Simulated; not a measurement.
# Ta2C2, PBE: a self-consistent calculation at fixed positions

Program: an electronic-structure code (development build), plane waves with its own PAW datasets. The cell is strained, with displaced atoms. It was generated, and needn't be a real material.

## Input

Lengths are in Å, energies in eV and positions fractional. Keys for the starting density, mixing and convergence are left out.

```yaml
crystal:
  lattice:
    - [-2.209503, 4.454683, 2.233595]
    - [2.193336, -0.010923, 2.239273]
    - [2.157498, 2.188882, 0.024915]
  atoms:
    - { symbol: Ta, position: [0.992641, 0.019653, 0.961561] }
    - { symbol: Ta, position: [0.507069, 0.517324, 0.002758] }
    - { symbol: C, position: [0.253358, 0.782384, 0.4352] }
    - { symbol: C, position: [0.745432, 0.264816, 0.505807] }
kpoints:
  mp_grid: { grid: [4, 7, 7], shift: [0.0, 0.5, 0.0] }
magnetization:
  spin_polarized: false
scf:
  occupations: { method: gaussian, width: 0.0241 }
  lower_state_search: "off"
hamiltonian:
  pseudopotentials: { kind: paw }
  xc: pbe
basis:
  ecutwfc: 420
```

## Result

- Free energy: -20368.4159 eV per cell, -5092.1040 eV per atom (its zero depends on the PAW datasets)
- Energy extrapolated to zero smearing: -20368.4157 eV per cell
- Valence electrons: 34
- k-points at the start of the run: 99
- Spin: not polarised

Electrons near each atom are the smooth valence density's integral over a sphere (radii in Å: Ta 1.40, C 1.06). The spheres may overlap, only waves up to 11 Å⁻¹ are summed, and the values aren't ionic charges.

| Atom | Electrons |
|---|---|
| Ta 1 | 11.70 |
| Ta 2 | 11.79 |
| C 3 | 4.12 |
| C 4 | 4.21 |

Long-wave Fourier components of the smooth valence density, as its integral over the cell times exp(-iG·r), in electrons:

| h k l | d, Å | Re | Im |
|---|---|---|---|
| 1 0 0 | 5.121 | -0.17 | 0.91 |
| 0 1 0 | 2.684 | 0.23 | -0.12 |
| 1 0 1 | 2.639 | -1.06 | 1.81 |
| 0 1 1 | 2.633 | 0.72 | 1.41 |
| 1 -1 0 | 2.566 | 6.63 | 0.64 |
| 2 0 0 | 2.561 | 6.61 | -0.01 |
| 1 1 1 | 2.548 | 6.49 | -0.20 |
| 0 0 1 | 2.510 | 6.47 | 0.44 |
| 1 1 0 | 2.225 | 11.6 | -1.43 |
| 2 0 1 | 2.210 | 11.1 | 1.52 |
| 1 -1 -1 | 2.179 | 11.1 | -0.06 |
| 2 1 1 | 2.041 | -0.34 | 1.52 |
| 2 -1 0 | 2.036 | -0.10 | 0.69 |
| 1 0 -1 | 1.999 | 0.58 | -0.71 |

This state isn't known to be the ground state.
